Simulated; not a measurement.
# Sb4Cu4O4H4, PBE: a self-consistent calculation at fixed positions

Program: an electronic-structure code (development build), plane waves with its own PAW datasets. The cell is a known structure type with other elements put in, then strained and with its atoms displaced. It was generated, and needn't be a real material.

## Input

Lengths are in Å, energies in eV and positions fractional. Keys for the starting density, mixing and convergence are left out.

```yaml
crystal:
  lattice:
    - [6.169759, 0.002103, -0.070386]
    - [0.002529, 7.070444, 0.039184]
    - [-2.36005, 0.027941, 5.462342]
  atoms:
    - { symbol: Sb, position: [0.372399, 0.392829, 0.733197] }
    - { symbol: Sb, position: [0.118891, 0.890982, 0.257231] }
    - { symbol: Sb, position: [0.646033, 0.62204, 0.273616] }
    - { symbol: Sb, position: [0.827782, 0.148873, 0.7226] }
    - { symbol: Cu, position: [0.248841, 0.13692, 0.988911] }
    - { symbol: Cu, position: [0.227077, 0.616102, 0.008047] }
    - { symbol: Cu, position: [0.740483, 0.871089, 0.013513] }
    - { symbol: Cu, position: [0.733281, 0.385245, 0.002155] }
    - { symbol: O, position: [0.158488, 0.363075, 0.185079] }
    - { symbol: O, position: [0.324011, 0.845296, 0.830925] }
    - { symbol: O, position: [0.834415, 0.645014, 0.805383] }
    - { symbol: O, position: [0.685046, 0.117176, 0.179827] }
    - { symbol: H, position: [0.201108, 0.363095, 0.37416] }
    - { symbol: H, position: [0.281982, 0.849839, 0.602935] }
    - { symbol: H, position: [0.791386, 0.644715, 0.612545] }
    - { symbol: H, position: [0.679033, 0.129503, 0.373311] }
kpoints:
  mp_grid: { grid: [3, 3, 4], shift: [0.0, 0.0, 0.5] }
magnetization:
  spin_polarized: false
scf:
  occupations: { method: fermi_dirac }
  lower_state_search: "off"
hamiltonian:
  pseudopotentials: { kind: paw }
  xc: pbe
basis:
  ecutwfc: 420
```

## Result

- Free energy: -54760.6932 eV per cell, -3422.5433 eV per atom (its zero depends on the PAW datasets)
- Energy extrapolated to zero smearing: -54760.5829 eV per cell
- Valence electrons: 164
- k-points at the start of the run: 18
- Spin: not polarised

Electrons near each atom are the smooth valence density's integral over a sphere (radii in Å: Sb 1.40, Cu 1.40, O 0.95, H 0.66). The spheres may overlap, only waves up to 11 Å⁻¹ are summed, and the values aren't ionic charges.

| Atom | Electrons |
|---|---|
| Sb 1 | 13.30 |
| Sb 2 | 13.22 |
| Sb 3 | 13.21 |
| Sb 4 | 13.13 |
| Cu 5 | 18.47 |
| Cu 6 | 18.58 |
| Cu 7 | 18.81 |
| Cu 8 | 18.84 |
| O 9 | 5.67 |
| O 10 | 5.50 |
| O 11 | 5.65 |
| O 12 | 5.59 |
| H 13 | 0.93 |
| H 14 | 0.66 |
| H 15 | 0.92 |
| H 16 | 0.76 |

Long-wave Fourier components of the smooth valence density, as its integral over the cell times exp(-iG·r), in electrons:

| h k l | d, Å | Re | Im |
|---|---|---|---|
| 0 1 0 | 7.070 | -4.33 | -0.67 |
| 1 0 0 | 5.636 | -0.43 | 3.77 |
| 0 0 1 | 5.435 | 70.0 | -1.62 |
| 1 0 -1 | 5.080 | -1.14 | 2.27 |
| 1 1 0 | 4.418 | 11.9 | 3.86 |
| 1 -1 0 | 4.396 | 13.7 | -1.18 |
| 0 1 1 | 4.332 | 15.6 | -2.54 |
| 0 1 -1 | 4.287 | -18.3 | 3.71 |
| 1 -1 -1 | 4.136 | 5.57 | 3.39 |
| 1 1 -1 | 4.114 | 3.52 | 0.09 |
| 0 2 0 | 3.535 | -1.47 | -0.09 |
| 1 0 1 | 3.298 | 1.74 | -5.39 |
| 2 0 -1 | 3.062 | -10.3 | -7.03 |
| 1 2 0 | 3.001 | -15.5 | -3.93 |

This state isn't known to be the ground state.
